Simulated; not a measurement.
# Si6Ti2Hg2, PBEsol: a self-consistent calculation at fixed positions

Program: an electronic-structure code (development build), plane waves with its own PAW datasets. The cell is a known structure type with other elements put in, then strained and with its atoms displaced. It was generated, and needn't be a real material.

## Input

Lengths are in Å, energies in eV and positions fractional. Keys for the starting density, mixing and convergence are left out.

```yaml
crystal:
  lattice:
    - [3.107101, 5.277953, -0.021384]
    - [-2.881275, 5.147572, 0.014182]
    - [-2.986538, 1.668887, 4.995625]
  atoms:
    - { symbol: Si, position: [0.666468, 0.070609, 0.750462] }
    - { symbol: Si, position: [0.231107, 0.930065, 0.742476] }
    - { symbol: Si, position: [0.847617, 0.49008, 0.751339] }
    - { symbol: Si, position: [0.756031, 0.06782, 0.258108] }
    - { symbol: Si, position: [0.33488, 0.917982, 0.256314] }
    - { symbol: Si, position: [0.176413, 0.484019, 0.255159] }
    - { symbol: Ti, position: [0.017342, 0.995808, 0.98735] }
    - { symbol: Ti, position: [0.493886, 0.012775, 0.502065] }
    - { symbol: Hg, position: [0.247189, 0.49928, 0.758464] }
    - { symbol: Hg, position: [0.759152, 0.491803, 0.251065] }
kpoints:
  mp_grid: { grid: [4, 4, 4], shift: [0.5, 0.5, 0.5] }
magnetization:
  spin_polarized: false
scf:
  occupations: { method: methfessel_paxton, width: 0.0589 }
  lower_state_search: "off"
hamiltonian:
  pseudopotentials: { kind: paw }
  xc: pbesol
basis:
  ecutwfc: 420
```

## Result

- Free energy: -36000.7720 eV per cell, -3600.0772 eV per atom (its zero depends on the PAW datasets)
- Energy extrapolated to zero smearing: -36000.7713 eV per cell
- Valence electrons: 88
- k-points at the start of the run: 32
- Spin: not polarised

Electrons near each atom are the smooth valence density's integral over a sphere (radii in Å: Si 1.40, Ti 1.40, Hg 1.40). The spheres may overlap, only waves up to 11 Å⁻¹ are summed, and the values aren't ionic charges.

| Atom | Electrons |
|---|---|
| Si 1 | 3.73 |
| Si 2 | 3.88 |
| Si 3 | 3.72 |
| Si 4 | 3.52 |
| Si 5 | 3.63 |
| Si 6 | 3.85 |
| Ti 7 | 12.48 |
| Ti 8 | 12.61 |
| Hg 9 | 18.83 |
| Hg 10 | 18.80 |

Long-wave Fourier components of the smooth valence density, as its integral over the cell times exp(-iG·r), in electrons:

| h k l | d, Å | Re | Im |
|---|---|---|---|
| 0 0 1 | 4.979 | 0.32 | 0.91 |
| 1 0 0 | 4.968 | 1.60 | -1.68 |
| 1 1 0 | 4.920 | -0.95 | -0.33 |
| 0 1 1 | 4.836 | -1.69 | 2.02 |
| 1 0 -1 | 4.339 | -9.42 | -1.95 |
| 1 1 1 | 4.270 | -9.36 | 0.20 |
| 0 1 0 | 4.190 | -8.94 | -1.57 |
| 2 1 0 | 3.062 | 37.8 | -2.11 |
| 1 1 -1 | 3.036 | 38.6 | -0.60 |
| 1 0 1 | 3.035 | 38.7 | -0.92 |
| 0 1 2 | 3.026 | 38.4 | -0.08 |
| 1 -1 -1 | 2.992 | 37.1 | -0.89 |
| 1 2 1 | 2.949 | 36.9 | -0.83 |
| 2 1 -1 | 2.616 | -1.12 | -1.82 |

This state isn't known to be the ground state.
